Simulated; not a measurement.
# ZrBr, a composed functional: a self-consistent calculation at fixed positions

Program: an electronic-structure code (development build), plane waves with its own PAW datasets. The cell is a known structure type with other elements put in, at an estimated volume. It was generated, and needn't be a real material.

## Input

Lengths are in Å, energies in eV and positions fractional. Keys for the starting density, mixing and convergence are left out.

```yaml
crystal:
  lattice:
    - [0.0, 2.938588, 2.938588]
    - [2.938588, 0.0, 2.938588]
    - [2.938588, 2.938588, 0.0]
  atoms:
    - { symbol: Zr, position: [0.0, 0.0, 0.0] }
    - { symbol: Br, position: [0.5, 0.5, 0.5] }
kpoints:
  mp_grid: { grid: [3, 3, 3], shift: [0, 0, 0] }
magnetization:
  spin_polarized: false
scf:
  occupations: { method: gaussian, width: 0.0776 }
hamiltonian:
  pseudopotentials: { kind: paw }
  xc:
    exchange: pbe
    correlation: pbe
    exx: [{ coeff: 0.261, omega: 0.779 }, { coeff: 0.097 }]
basis:
  ecutwfc: 420
```

## Result

The hybrid ran on the mesh above. Its free energy and density were then corrected to a 5×5×5 mesh, by adding the change that a PBE run showed between the two meshes.

- Free energy: -6970.3193 eV per cell, -3485.1596 eV per atom (its zero depends on the PAW datasets)
- Valence electrons: 19
- k-points at the start of the run: 4
- Spin: not polarised

Electrons near each atom are the smooth valence density's integral over a sphere (radii in Å: Zr 1.40, Br 1.40). The spheres may overlap, only waves up to 11 Å⁻¹ are summed, and the values aren't ionic charges.

| Atom | Electrons |
|---|---|
| Zr 1 | 9.87 |
| Br 2 | 6.17 |

Long-wave Fourier components of the smooth valence density, as its integral over the cell times exp(-iG·r), in electrons:

| h k l | d, Å | Re | Im |
|---|---|---|---|
| 0 0 1 | 3.393 | 3.28 | 0.00 |
| 0 1 0 | 3.393 | 3.28 | 0.00 |
| 1 0 0 | 3.393 | 3.28 | 0.00 |
| 1 1 1 | 3.393 | 3.28 | 0.00 |
| 0 1 1 | 2.939 | 8.34 | 0.00 |
| 1 0 1 | 2.939 | 8.34 | 0.00 |
| 1 1 0 | 2.939 | 8.34 | 0.00 |
| 1 2 1 | 2.078 | 4.40 | 0.00 |
| 2 1 1 | 2.078 | 4.40 | 0.00 |
| 0 1 -1 | 2.078 | 4.40 | 0.00 |
| 1 0 -1 | 2.078 | 4.40 | 0.00 |
| 1 1 2 | 2.078 | 4.40 | 0.00 |
| 1 -1 0 | 2.078 | 4.40 | 0.00 |
| 0 1 2 | 1.772 | 2.15 | 0.00 |

This state isn't known to be the ground state.
